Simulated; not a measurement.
# N8, a composed functional: a self-consistent calculation at fixed positions

Program: an electronic-structure code (development build), plane waves with its own PAW datasets. The cell is strained, with displaced atoms. It was generated, and needn't be a real material.

## Input

Lengths are in Å, energies in eV and positions fractional. Keys for the starting density, mixing and convergence are left out.

```yaml
crystal:
  lattice:
    - [5.55259543, 0.15690044, 0.03418716]
    - [0.15690044, 5.62784384, -0.05548137]
    - [0.03418716, -0.05548137, 5.75799351]
  atoms:
    - { symbol: "N", position: [0.04574077, 0.04063193, 0.04222477] }
    - { symbol: "N", position: [0.44783918, 0.94858711, 0.54817884] }
    - { symbol: "N", position: [0.53289914, 0.46066777, 0.92962271] }
    - { symbol: "N", position: [0.92746687, 0.56328726, 0.4456124] }
    - { symbol: "N", position: [0.94352079, 0.95511803, 0.95379598] }
    - { symbol: "N", position: [0.56471043, 0.05524021, 0.45889727] }
    - { symbol: "N", position: [0.44119024, 0.53446252, 0.05229992] }
    - { symbol: "N", position: [0.07302561, 0.43337583, 0.54481746] }
kpoints:
  mp_grid: { grid: [3, 3, 3], shift: [0.5, 0.5, 0.5] }
magnetization:
  spin_polarized: false
scf:
  occupations: { method: cold, width: 0.0176 }
  lower_state_search: "off"
hamiltonian:
  pseudopotentials: { kind: paw }
  xc:
    exchange: { pbe: { weight: 1.0, kappa: 0.679, mu: 0.1193 } }
    correlation: lyp
basis:
  ecutwfc: 420
```

## Result

- Free energy: -3011.9316 eV per cell, -376.4915 eV per atom (its zero depends on the PAW datasets)
- Energy extrapolated to zero smearing: -3011.9316 eV per cell
- Valence electrons: 40
- k-points at the start of the run: 14
- Spin: not polarised

Electrons near each atom are the smooth valence density's integral over a sphere (radii in Å: N 1.02). The spheres may overlap, only waves up to 11 Å⁻¹ are summed, and the values aren't ionic charges.

| Atom | Electrons |
|---|---|
| N 1 | 6.28 |
| N 2 | 5.72 |
| N 3 | 6.17 |
| N 4 | 5.09 |
| N 5 | 6.28 |
| N 6 | 5.72 |
| N 7 | 6.17 |
| N 8 | 5.09 |

Long-wave Fourier components of the smooth valence density, as its integral over the cell times exp(-iG·r), in electrons:

| h k l | d, Å | Re | Im |
|---|---|---|---|
| 0 0 1 | 5.757 | -0.19 | 0.51 |
| 0 1 0 | 5.620 | 0.19 | -0.20 |
| 1 0 0 | 5.546 | -0.42 | -0.09 |
| 1 1 0 | 4.064 | 0.68 | 1.29 |
| 0 1 -1 | 4.062 | -0.41 | 0.15 |
| 1 0 1 | 4.020 | 0.89 | -1.42 |
| 0 1 1 | 3.982 | 0.24 | 0.30 |
| 1 0 -1 | 3.968 | 0.38 | 0.16 |
| 1 -1 0 | 3.841 | 1.86 | 0.86 |
| 1 1 -1 | 3.328 | 23.5 | 0.24 |
| 1 1 1 | 3.312 | 23.7 | 1.06 |
| 1 -1 1 | 3.229 | 22.6 | 0.78 |
| 1 -1 -1 | 3.162 | 22.8 | -0.18 |
| 0 0 2 | 2.878 | 19.9 | 0.70 |

This state isn't known to be the ground state.
